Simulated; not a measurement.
# Ho2N2O6, a composed functional: a self-consistent calculation at fixed positions

Program: an electronic-structure code (development build), plane waves with its own PAW datasets. The cell is a known structure type with other elements put in, at an estimated volume. It was generated, and needn't be a real material.

## Input

Lengths are in Å, energies in eV and positions fractional. Keys for the starting density, mixing and convergence are left out.

```yaml
crystal:
  lattice:
    - [2.068266, -4.639961, 0.0]
    - [0.0, 2.780944, -4.251276]
    - [6.238786, 0.0, 0.0]
  atoms:
    - { symbol: Ho, position: [0.0, 0.0, 0.0] }
    - { symbol: Ho, position: [0.0, 0.5, 0.5] }
    - { symbol: "N", position: [0.5, 0.75, 0.75] }
    - { symbol: "N", position: [0.5, 0.25, 0.25] }
    - { symbol: O, position: [0.986, 0.75, 0.75] }
    - { symbol: O, position: [0.5, 0.236, 0.75] }
    - { symbol: O, position: [0.014, 0.264, 0.75] }
    - { symbol: O, position: [0.014, 0.25, 0.25] }
    - { symbol: O, position: [0.5, 0.764, 0.25] }
    - { symbol: O, position: [0.986, 0.736, 0.25] }
kpoints:
  mp_grid: { grid: [5, 4, 3], shift: [0.0, 0.0, 0.5] }
magnetization:
  spin_polarized: false
scf:
  occupations: { method: fermi_dirac }
  lower_state_search: standard
hamiltonian:
  pseudopotentials: { kind: paw }
  xc: { exchange: r2scan, correlation: pbe }
basis:
  ecutwfc: 500
```

## Result

- Free energy: -26813.9914 eV per cell, -2681.3991 eV per atom (its zero depends on the PAW datasets)
- Energy extrapolated to zero smearing: -26813.7407 eV per cell
- Valence electrons: 88
- k-points at the start of the run: 31
- Spin: not polarised

Electrons near each atom are the smooth valence density's integral over a sphere (radii in Å: Ho 1.40, N 1.02, O 0.95). The spheres may overlap, only waves up to 11 Å⁻¹ are summed, and the values aren't ionic charges.

| Atom | Electrons |
|---|---|
| Ho 1 | 19.86 |
| Ho 2 | 19.86 |
| N 3 | 3.98 |
| N 4 | 3.98 |
| O 5 | 5.61 |
| O 6 | 5.61 |
| O 7 | 5.61 |
| O 8 | 5.61 |
| O 9 | 5.61 |
| O 10 | 5.61 |

Long-wave Fourier components of the smooth valence density, as its integral over the cell times exp(-iG·r), in electrons:

| h k l | d, Å | Re | Im |
|---|---|---|---|
| 0 1 1 | 3.883 | 33.6 | 0.00 |
| 1 0 0 | 3.883 | 33.6 | 0.00 |
| 1 -1 1 | 3.883 | 33.6 | 0.00 |
| 1 0 2 | 3.011 | 24.0 | 0.00 |
| 0 1 -1 | 3.011 | 24.0 | 0.00 |
| 1 -1 -1 | 3.011 | 24.0 | 0.00 |
| 0 0 2 | 2.753 | -5.22 | 0.00 |
| 1 1 1 | 2.540 | 21.2 | 0.00 |
| 1 -2 0 | 2.540 | 21.2 | 0.00 |
| 2 -1 1 | 2.540 | 21.2 | 0.00 |
| 1 -2 -1 | 2.307 | -2.53 | 0.00 |
| 1 1 0 | 2.307 | -2.53 | 0.00 |
| 1 1 2 | 2.307 | 2.53 | 0.00 |
| 1 -2 1 | 2.307 | 2.53 | 0.00 |

This state isn't known to be the ground state.
